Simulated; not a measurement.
# SrTiO3, a composed functional: a self-consistent calculation at fixed positions

Program: an electronic-structure code (development build), plane waves with its own PAW datasets. The cell is strained, with displaced atoms. It was generated, and needn't be a real material.

## Input

Lengths are in Å, energies in eV and positions fractional. Keys for the starting density, mixing and convergence are left out.

```yaml
crystal:
  lattice:
    - [3.921155, 0.006104, -0.058692]
    - [0.006104, 3.934959, 0.059299]
    - [-0.058692, 0.059299, 3.86477]
  atoms:
    - { symbol: Sr, position: [0.013583, 0.997752, 0.002354] }
    - { symbol: Ti, position: [0.499569, 0.504728, 0.492249], spin: 1.0 }
    - { symbol: O, position: [0.027641, 0.499676, 0.503245] }
    - { symbol: O, position: [0.503392, 0.995739, 0.487809] }
    - { symbol: O, position: [0.513454, 0.500668, 0.984979] }
kpoints:
  mp_grid: { grid: [3, 3, 3], shift: [0, 0, 0] }
magnetization:
  spin_polarized: true
scf:
  occupations: { method: gaussian, width: 0.1667 }
hamiltonian:
  pseudopotentials: { kind: paw }
  xc:
    exchange: pbe
    correlation: pbe
    exx: [{ coeff: 0.349, omega: 0.583 }, { coeff: 0.057 }]
basis:
  ecutwfc: 420
```

## Result

The hybrid ran on the mesh above. Its free energy and density were then corrected to a 5×5×5 mesh, by adding the change that a PBE run showed between the two meshes.

- Free energy: -7756.4615 eV per cell, -1551.2923 eV per atom (its zero depends on the PAW datasets)
- Valence electrons: 40
- k-points at the start of the run: 14
- Spin: collinear, with every site's spin moment under 0.01 μB

Electrons near each atom are the smooth valence density's integral over a sphere (radii in Å: Sr 1.40, Ti 1.40, O 0.95). The spheres may overlap, only waves up to 11 Å⁻¹ are summed, and the values aren't ionic charges.

| Atom | Electrons |
|---|---|
| Sr 1 | 8.04 |
| Ti 2 | 12.06 |
| O 3 | 5.80 |
| O 4 | 5.79 |
| O 5 | 5.81 |

Long-wave Fourier components of the smooth valence density, as its integral over the cell times exp(-iG·r), in electrons:

| h k l | d, Å | Re | Im |
|---|---|---|---|
| 0 1 0 | 3.934 | -7.59 | 0.50 |
| 1 0 0 | 3.920 | -7.68 | -0.91 |
| 0 0 1 | 3.862 | -7.55 | -0.30 |
| 0 1 1 | 2.799 | 6.61 | -0.81 |
| 1 0 -1 | 2.794 | 6.64 | 0.44 |
| 1 1 0 | 2.782 | 6.56 | -0.14 |
| 1 -1 0 | 2.771 | 6.53 | 0.44 |
| 0 1 -1 | 2.715 | 6.34 | 0.33 |
| 1 0 1 | 2.710 | 6.37 | 0.96 |
| 1 -1 -1 | 2.299 | 8.37 | -1.86 |
| 1 1 1 | 2.257 | 8.20 | -0.75 |
| 1 1 -1 | 2.257 | 8.18 | -1.22 |
| 1 -1 1 | 2.207 | 7.91 | -1.30 |
| 0 2 0 | 1.967 | 15.8 | -0.06 |

This state isn't known to be the ground state.
